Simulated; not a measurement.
# Mn2, a composed functional: a self-consistent calculation at fixed positions

Program: an electronic-structure code (development build), plane waves with its own PAW datasets. The system is an isolated atom, molecule or cluster in a periodic box.

## Input

Lengths are in Å, energies in eV and positions fractional. Keys for the starting density, mixing and convergence are left out.

```yaml
crystal:
  lattice:
    - [9.15574, 0.0, 0.0]
    - [0.0, 12.313811, 0.0]
    - [0.0, 0.0, 13.712663]
  atoms:
    - { symbol: Mn, position: [0.64202, 0.292699, 0.33636] }
    - { symbol: Mn, position: [0.54407, 0.072858, 0.208595] }
kpoints:
  mp_grid: { grid: [1, 1, 1], shift: [0.0, 0.0, 0.0] }
magnetization:
  spin_polarized: false
scf:
  occupations: { method: fermi_dirac }
  lower_state_search: "off"
hamiltonian:
  pseudopotentials: { kind: paw }
  xc: { exchange: { b88: 0.21, pbe: 0.79 }, correlation: lyp }
basis:
  ecutwfc: 420
```

## Result

- Free energy: -7788.7688 eV per cell, -3894.3844 eV per atom (its zero depends on the PAW datasets)
- Energy extrapolated to zero smearing: -7788.1574 eV per cell
- Valence electrons: 30
- k-points at the start of the run: 1
- Spin: not polarised

Electrons near each atom are the smooth valence density's integral over a sphere (radii in Å: Mn 1.40). The spheres may overlap, only waves up to 11 Å⁻¹ are summed, and the values aren't ionic charges.

| Atom | Electrons |
|---|---|
| Mn 1 | 13.71 |
| Mn 2 | 13.71 |

Long-wave Fourier components of the smooth valence density, as its integral over the cell times exp(-iG·r), in electrons:

| h k l | d, Å | Re | Im |
|---|---|---|---|
| 0 0 1 | 13.713 | -3.80 | -26.7 |
| 0 1 0 | 12.314 | 9.25 | -20.6 |
| 0 1 1 | 9.162 | -12.8 | -3.70 |
| 0 1 -1 | 9.162 | 23.1 | 14.6 |
| 1 0 0 | 9.156 | -22.6 | 15.0 |
| 1 0 1 | 7.614 | 14.1 | 15.9 |
| 1 0 -1 | 7.614 | -11.9 | -25.0 |
| 1 1 0 | 7.347 | 2.45 | 15.0 |
| 1 -1 0 | 7.347 | -21.7 | -13.7 |
| 0 0 2 | 6.856 | -18.4 | 5.34 |
| 1 1 1 | 6.476 | 4.65 | -1.46 |
| 1 1 -1 | 6.476 | -22.5 | 0.47 |
| 1 -1 1 | 6.476 | -11.1 | 24.7 |
| 1 -1 -1 | 6.476 | 12.5 | -14.7 |

This state isn't known to be the ground state.
